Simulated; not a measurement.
# N5Nd5O4Yb2H2, PBE: a self-consistent calculation at fixed positions

Program: an electronic-structure code (development build), plane waves with its own PAW datasets. The cell is a stack of two films. It was generated, and needn't be a real material.

## Input

Lengths are in Å, energies in eV and positions fractional. Keys for the starting density, mixing and convergence are left out.

```yaml
crystal:
  lattice:
    - [5.90301, -0.076995, 0.00879]
    - [-1.148997, -3.59415, -0.072063]
    - [0.017198, 0.222455, 11.470929]
  atoms:
    - { symbol: "N", position: [0.679292, 0.036985, 0.090166] }
    - { symbol: "N", position: [0.233788, 0.315356, 0.215072] }
    - { symbol: "N", position: [0.788779, 0.57847, 0.334554] }
    - { symbol: "N", position: [0.321676, 0.861935, 0.450176] }
    - { symbol: "N", position: [0.848732, 0.125992, 0.563974] }
    - { symbol: Nd, position: [0.40191, 0.375263, 0.033768] }
    - { symbol: Nd, position: [0.977751, 0.659871, 0.156034] }
    - { symbol: Nd, position: [0.515338, 0.966586, 0.266789] }
    - { symbol: Nd, position: [0.047228, 0.222777, 0.388605] }
    - { symbol: Nd, position: [0.597774, 0.484616, 0.509868] }
    - { symbol: O, position: [0.010274, 0.279332, 0.876528] }
    - { symbol: O, position: [0.859261, 0.767201, 0.710135] }
    - { symbol: Yb, position: [0.623701, 0.856102, 0.877379] }
    - { symbol: Yb, position: [0.243854, 0.190201, 0.70537] }
    - { symbol: O, position: [0.504875, 0.294892, 0.87551] }
    - { symbol: O, position: [0.377054, 0.754944, 0.711859] }
    - { symbol: H, position: [0.017937, 0.504845, 0.873261] }
    - { symbol: H, position: [0.855719, 0.530899, 0.718862] }
kpoints:
  mp_grid: { grid: [3, 5, 2], shift: [0.0, 0.0, 0.0] }
magnetization:
  spin_polarized: false
scf:
  occupations: { method: fermi_dirac }
  lower_state_search: "off"
hamiltonian:
  pseudopotentials: { kind: paw }
  xc: pbe
basis:
  ecutwfc: 420
```

## Result

- Free energy: -68472.5381 eV per cell, -3804.0299 eV per atom (its zero depends on the PAW datasets)
- Energy extrapolated to zero smearing: -68471.4099 eV per cell
- Valence electrons: 169
- k-points at the start of the run: 16
- Spin: not polarised

Electrons near each atom are the smooth valence density's integral over a sphere (radii in Å: N 1.02, Nd 1.40, O 0.95, Yb 1.40, H 0.66). The spheres may overlap, only waves up to 11 Å⁻¹ are summed, and the values aren't ionic charges.

| Atom | Electrons |
|---|---|
| N 1 | 4.79 |
| N 2 | 4.90 |
| N 3 | 4.88 |
| N 4 | 4.70 |
| N 5 | 4.62 |
| Nd 6 | 12.13 |
| Nd 7 | 11.74 |
| Nd 8 | 11.82 |
| Nd 9 | 11.80 |
| Nd 10 | 11.68 |
| O 11 | 5.95 |
| O 12 | 5.89 |
| Yb 13 | 22.64 |
| Yb 14 | 22.38 |
| O 15 | 5.95 |
| O 16 | 5.76 |
| H 17 | 1.47 |
| H 18 | 1.28 |

Long-wave Fourier components of the smooth valence density, as its integral over the cell times exp(-iG·r), in electrons:

| h k l | d, Å | Re | Im |
|---|---|---|---|
| 0 0 1 | 11.464 | 5.32 | 14.2 |
| 0 0 2 | 5.732 | -17.6 | 10.6 |
| 1 0 0 | 5.646 | -20.6 | -2.47 |
| 1 0 -1 | 5.083 | -19.9 | 18.4 |
| 1 0 1 | 5.048 | -7.13 | -3.46 |
| 1 0 -2 | 4.040 | 8.43 | 28.6 |
| 1 0 2 | 4.005 | -27.4 | 5.62 |
| 0 0 3 | 3.821 | -4.74 | -3.94 |
| 0 1 0 | 3.607 | 10.3 | -10.5 |
| 1 -1 0 | 3.546 | 23.1 | 12.3 |
| 0 1 -1 | 3.479 | -1.85 | -3.12 |
| 1 -1 1 | 3.419 | -10.5 | 33.3 |
| 0 1 1 | 3.403 | 5.53 | 17.4 |
| 1 -1 -1 | 3.356 | 4.69 | -10.8 |

This state isn't known to be the ground state.
